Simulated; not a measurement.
# Sm2Ge4, PBE +U: a self-consistent calculation at fixed positions

Program: an electronic-structure code (development build), plane waves with its own PAW datasets. The cell is a known structure type with other elements put in, at an estimated volume. It was generated, and needn't be a real material.

## Input

Lengths are in Å, energies in eV and positions fractional. Keys for the starting density, mixing and convergence are left out.

```yaml
crystal:
  lattice:
    - [4.01095435, 0.0, 0.0]
    - [2.00547718, -7.88650701, 0.0]
    - [0.0, 0.0, -3.97352968]
  atoms:
    - { symbol: Sm, position: [0.106, 0.788, 0.75], spin: 5.0 }
    - { symbol: Sm, position: [0.894, 0.212, 0.25], spin: 5.0 }
    - { symbol: Ge, position: [0.75, 0.5, 0.75] }
    - { symbol: Ge, position: [0.25, 0.5, 0.25] }
    - { symbol: Ge, position: [0.441, 0.118, 0.75] }
    - { symbol: Ge, position: [0.559, 0.882, 0.25] }
kpoints:
  mp_grid: { grid: [5, 3, 5], shift: [0.0, 0.0, 0.0] }
magnetization:
  spin_polarized: true
scf:
  occupations: { method: fermi_dirac }
hamiltonian:
  pseudopotentials: { kind: paw }
  xc: pbe
  hubbard:
    projectors: all-electron-ortho-atomic
    sites: [{ species: Sm, l: f, u_eff: 4.55 }]
basis:
  ecutwfc: 420
```

## Result

- Free energy: -33669.3622 eV per cell, -5611.5604 eV per atom (its zero depends on the PAW datasets)
- Energy extrapolated to zero smearing: -33669.2823 eV per cell
- Valence electrons: 88
- k-points at the start of the run: 38 (the crystal's symmetry wasn't imposed)
- Spin: collinear
- Total spin moment of the cell: about 10.7 μB

Electrons near each atom are the smooth valence density's integral over a sphere (radii in Å: Sm 1.40, Ge 1.40). The spheres may overlap, only waves up to 11 Å⁻¹ are summed, and the values aren't ionic charges. The spin moments are the program's own, from other spheres that don't overlap.

| Atom | Electrons | Spin moment, μB |
|---|---|---|
| Sm 1 | 13.73 | 5.19 |
| Sm 2 | 13.73 | 5.19 |
| Ge 3 | 12.83 | 0.02 |
| Ge 4 | 12.83 | 0.02 |
| Ge 5 | 13.00 | -0.01 |
| Ge 6 | 13.00 | -0.01 |

Long-wave Fourier components of the smooth valence density, as the integral over the cell of the density times exp(-iG·r), in electrons:

| h k l | d, Å | Re | Im |
|---|---|---|---|
| 0 1 0 | 7.886 | -0.09 | 0.00 |
| 0 2 0 | 3.943 | 4.75 | 0.00 |
| 1 1 0 | 3.887 | -3.65 | 0.00 |
| 1 0 0 | 3.887 | -3.65 | 0.00 |
| 0 1 1 | 3.549 | -5.08 | 0.00 |
| 0 1 -1 | 3.549 | 5.08 | 0.00 |
| 1 2 0 | 3.189 | -16.4 | 0.00 |
| 1 -1 0 | 3.189 | -16.4 | 0.00 |
| 0 2 1 | 2.799 | 11.2 | 0.00 |
| 0 2 -1 | 2.799 | -11.2 | 0.00 |
| 1 1 1 | 2.779 | 1.97 | -0.01 |
| 1 1 -1 | 2.779 | -1.97 | 0.01 |
| 1 0 1 | 2.779 | -1.98 | 0.01 |
| 1 0 -1 | 2.779 | 1.98 | -0.01 |

This state isn't known to be the ground state. An open f shell has many self-consistent states, and a run often ends in a higher one.
